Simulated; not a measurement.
# Lu2O6B2, PBE: a self-consistent calculation at fixed positions

Program: an electronic-structure code (development build), plane waves with its own PAW datasets. The cell is strained, with displaced atoms. It was generated, and needn't be a real material.

## Input

Lengths are in Å, energies in eV and positions fractional. Keys for the starting density, mixing and convergence are left out.

```yaml
crystal:
  lattice:
    - [2.270809, 4.125074, 0.033679]
    - [-2.490118, 4.251692, 0.031116]
    - [-2.414197, 1.500562, 5.240081]
  atoms:
    - { symbol: Lu, position: [0.979275, 0.988456, 0.992316] }
    - { symbol: Lu, position: [0.482512, 0.023109, 0.473114] }
    - { symbol: O, position: [0.961395, 0.795117, 0.744598] }
    - { symbol: O, position: [0.250614, 0.234766, 0.717128] }
    - { symbol: O, position: [0.535035, 0.484159, 0.735457] }
    - { symbol: O, position: [0.044828, 0.215849, 0.246896] }
    - { symbol: O, position: [0.692676, 0.840347, 0.230684] }
    - { symbol: O, position: [0.484232, 0.495232, 0.265254] }
    - { symbol: B, position: [0.241117, 0.499893, 0.738231] }
    - { symbol: B, position: [0.739573, 0.537095, 0.234264] }
kpoints:
  mp_grid: { grid: [5, 5, 4], shift: [0.0, 0.0, 0.0] }
magnetization:
  spin_polarized: false
scf:
  occupations: { method: fermi_dirac }
  lower_state_search: "off"
hamiltonian:
  pseudopotentials: { kind: paw }
  xc: pbe
basis:
  ecutwfc: 420
```

## Result

- Free energy: -33194.9051 eV per cell, -3319.4905 eV per atom (its zero depends on the PAW datasets)
- Energy extrapolated to zero smearing: -33194.9051 eV per cell
- Valence electrons: 92
- k-points at the start of the run: 51
- Spin: not polarised

Electrons near each atom are the smooth valence density's integral over a sphere (radii in Å: Lu 1.40, O 0.95, B 1.15). The spheres may overlap, only waves up to 11 Å⁻¹ are summed, and the values aren't ionic charges.

| Atom | Electrons |
|---|---|
| Lu 1 | 23.22 |
| Lu 2 | 23.53 |
| O 3 | 5.94 |
| O 4 | 5.97 |
| O 5 | 5.97 |
| O 6 | 5.89 |
| O 7 | 6.01 |
| O 8 | 6.00 |
| B 9 | 5.59 |
| B 10 | 5.27 |

Long-wave Fourier components of the smooth valence density, as the integral over the cell of the density times exp(-iG·r), in electrons:

| h k l | d, Å | Re | Im |
|---|---|---|---|
| 0 0 1 | 5.230 | -1.31 | -2.56 |
| 0 1 1 | 4.092 | 1.06 | 1.37 |
| 1 1 0 | 4.027 | -0.84 | 5.35 |
| 1 0 0 | 3.925 | -2.16 | 0.46 |
| 1 1 1 | 3.716 | 26.5 | 7.68 |
| 0 1 0 | 3.715 | 30.5 | -2.60 |
| 1 0 -1 | 3.582 | 29.9 | 0.10 |
| 0 1 2 | 2.886 | 38.3 | 6.31 |
| 1 1 -1 | 2.839 | 40.9 | -1.60 |
| 1 0 1 | 2.828 | 39.7 | 10.8 |
| 0 0 2 | 2.615 | 4.59 | 3.38 |
| 1 1 2 | 2.529 | -0.11 | 2.04 |
| 0 1 -1 | 2.513 | 1.58 | 7.76 |
| 1 0 -2 | 2.469 | 2.23 | 3.79 |

This state isn't known to be the ground state.
